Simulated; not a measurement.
# CoFe3N, a composed functional: a self-consistent calculation at fixed positions

Program: an electronic-structure code (development build), plane waves with its own PAW datasets. The cell is a known structure type with other elements put in, at an estimated volume. It was generated, and needn't be a real material.

## Input

Lengths are in Å, energies in eV and positions fractional. Keys for the starting density, mixing and convergence are left out.

```yaml
crystal:
  lattice:
    - [3.623779, 0.0, 0.0]
    - [0.0, 3.623779, 0.0]
    - [0.0, 0.0, 3.623779]
  atoms:
    - { symbol: Co, position: [0.0, 0.0, 0.0], spin: 3.0 }
    - { symbol: Fe, position: [0.0, 0.5, 0.5], spin: 4.0 }
    - { symbol: Fe, position: [0.5, 0.0, 0.5], spin: 4.0 }
    - { symbol: Fe, position: [0.5, 0.5, 0.0], spin: 4.0 }
    - { symbol: "N", position: [0.5, 0.5, 0.5] }
kpoints:
  mp_grid: { grid: [5, 5, 5], shift: [0, 0, 0] }
magnetization:
  spin_polarized: true
scf:
  occupations: { method: fermi_dirac }
hamiltonian:
  pseudopotentials: { kind: paw }
  xc:
    exchange: hjs_pbesol
    correlation: pbesol
    exx: { coeff: 0.22, omega: 0.171 }
basis:
  ecutwfc: 420
```

## Result

- Free energy: -18845.9586 eV per cell, -3769.1917 eV per atom (its zero depends on the PAW datasets)
- Energy extrapolated to zero smearing: -18845.9258 eV per cell
- Valence electrons: 70
- k-points at the start of the run: 10
- Spin: collinear
- Total spin moment of the cell: about 10.0 μB

Electrons near each atom are the smooth valence density's integral over a sphere (radii in Å: Co 1.39, Fe 1.40, N 1.02). The spheres may overlap, only waves up to 11 Å⁻¹ are summed, and the values aren't ionic charges. The spin moments are the program's own, from other spheres that don't overlap.

| Atom | Electrons | Spin moment, μB |
|---|---|---|
| Co 1 | 16.82 | 2.07 |
| Fe 2 | 16.96 | 2.55 |
| Fe 3 | 16.96 | 2.55 |
| Fe 4 | 16.96 | 2.55 |
| N 5 | 5.61 | 0.06 |

Long-wave Fourier components of the smooth valence density, as its integral over the cell times exp(-iG·r), in electrons:

| h k l | d, Å | Re | Im |
|---|---|---|---|
| 0 0 1 | 3.624 | -2.61 | 0.00 |
| 0 1 0 | 3.624 | -2.61 | 0.00 |
| 1 0 0 | 3.624 | -2.61 | 0.00 |
| 0 1 1 | 2.562 | 4.04 | 0.00 |
| 0 1 -1 | 2.562 | 4.04 | 0.00 |
| 1 0 1 | 2.562 | 4.04 | 0.00 |
| 1 0 -1 | 2.562 | 4.04 | 0.00 |
| 1 1 0 | 2.562 | 4.04 | 0.00 |
| 1 -1 0 | 2.562 | 4.04 | 0.00 |
| 1 1 1 | 2.092 | 33.8 | 0.00 |
| 1 1 -1 | 2.092 | 33.8 | 0.00 |
| 1 -1 1 | 2.092 | 33.8 | 0.00 |
| 1 -1 -1 | 2.092 | 33.8 | 0.00 |
| 0 0 2 | 1.812 | 33.1 | 0.00 |

This state isn't known to be the ground state.
